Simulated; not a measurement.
# C2Rb2Pt, PBE: a self-consistent calculation at fixed positions

Program: an electronic-structure code (development build), plane waves with its own PAW datasets. The cell is a known structure type with other elements put in, at an estimated volume. It was generated, and needn't be a real material.

## Input

Lengths are in Å, energies in eV and positions fractional. Keys for the starting density, mixing and convergence are left out.

```yaml
crystal:
  lattice:
    - [2.690803, 4.660606, 0.0]
    - [-2.690803, 4.660606, 0.0]
    - [0.0, 0.0, 5.312002]
  atoms:
    - { symbol: C, position: [0.0, 0.0, 0.3809] }
    - { symbol: C, position: [0.0, 0.0, 0.6191] }
    - { symbol: Rb, position: [0.3333, 0.3334, 0.2775] }
    - { symbol: Rb, position: [0.6667, 0.6666, 0.7225] }
    - { symbol: Pt, position: [0.0, 0.0, 0.0] }
kpoints:
  mp_grid: { grid: [4, 4, 4], shift: [0.0, 0.0, 0.0] }
magnetization:
  spin_polarized: false
scf:
  occupations: { method: fermi_dirac, width: 0.0112 }
  lower_state_search: "off"
hamiltonian:
  pseudopotentials: { kind: paw }
  xc: pbe
basis:
  ecutwfc: 420
```

## Result

- Free energy: -19559.9047 eV per cell, -3911.9809 eV per atom (its zero depends on the PAW datasets)
- Energy extrapolated to zero smearing: -19559.9047 eV per cell
- Valence electrons: 44
- k-points at the start of the run: 24
- Spin: not polarised

Electrons near each atom are the smooth valence density's integral over a sphere (radii in Å: C 1.06, Rb 1.40, Pt 1.40). The spheres may overlap, only waves up to 11 Å⁻¹ are summed, and the values aren't ionic charges.

| Atom | Electrons |
|---|---|
| C 1 | 4.29 |
| C 2 | 4.29 |
| Rb 3 | 7.47 |
| Rb 4 | 7.47 |
| Pt 5 | 17.19 |

Long-wave Fourier components of the smooth valence density, as its integral over the cell times exp(-iG·r), in electrons:

| h k l | d, Å | Re | Im |
|---|---|---|---|
| 0 0 1 | 5.312 | 8.00 | 0.00 |
| 0 1 0 | 4.661 | 14.9 | 0.00 |
| 1 1 0 | 4.661 | 14.9 | 0.00 |
| 1 0 0 | 4.661 | 14.9 | 0.00 |
| 0 1 1 | 3.503 | 0.69 | 0.00 |
| 0 1 -1 | 3.503 | 17.8 | 0.00 |
| 1 1 1 | 3.503 | 17.8 | 0.00 |
| 1 1 -1 | 3.503 | 0.69 | 0.00 |
| 1 0 1 | 3.503 | 0.69 | 0.00 |
| 1 0 -1 | 3.503 | 17.8 | 0.00 |
| 1 2 0 | 2.691 | 20.8 | 0.00 |
| 1 -1 0 | 2.691 | 20.8 | 0.00 |
| 2 1 0 | 2.691 | 20.8 | 0.00 |
| 0 0 2 | 2.656 | 3.45 | 0.00 |

This state isn't known to be the ground state.
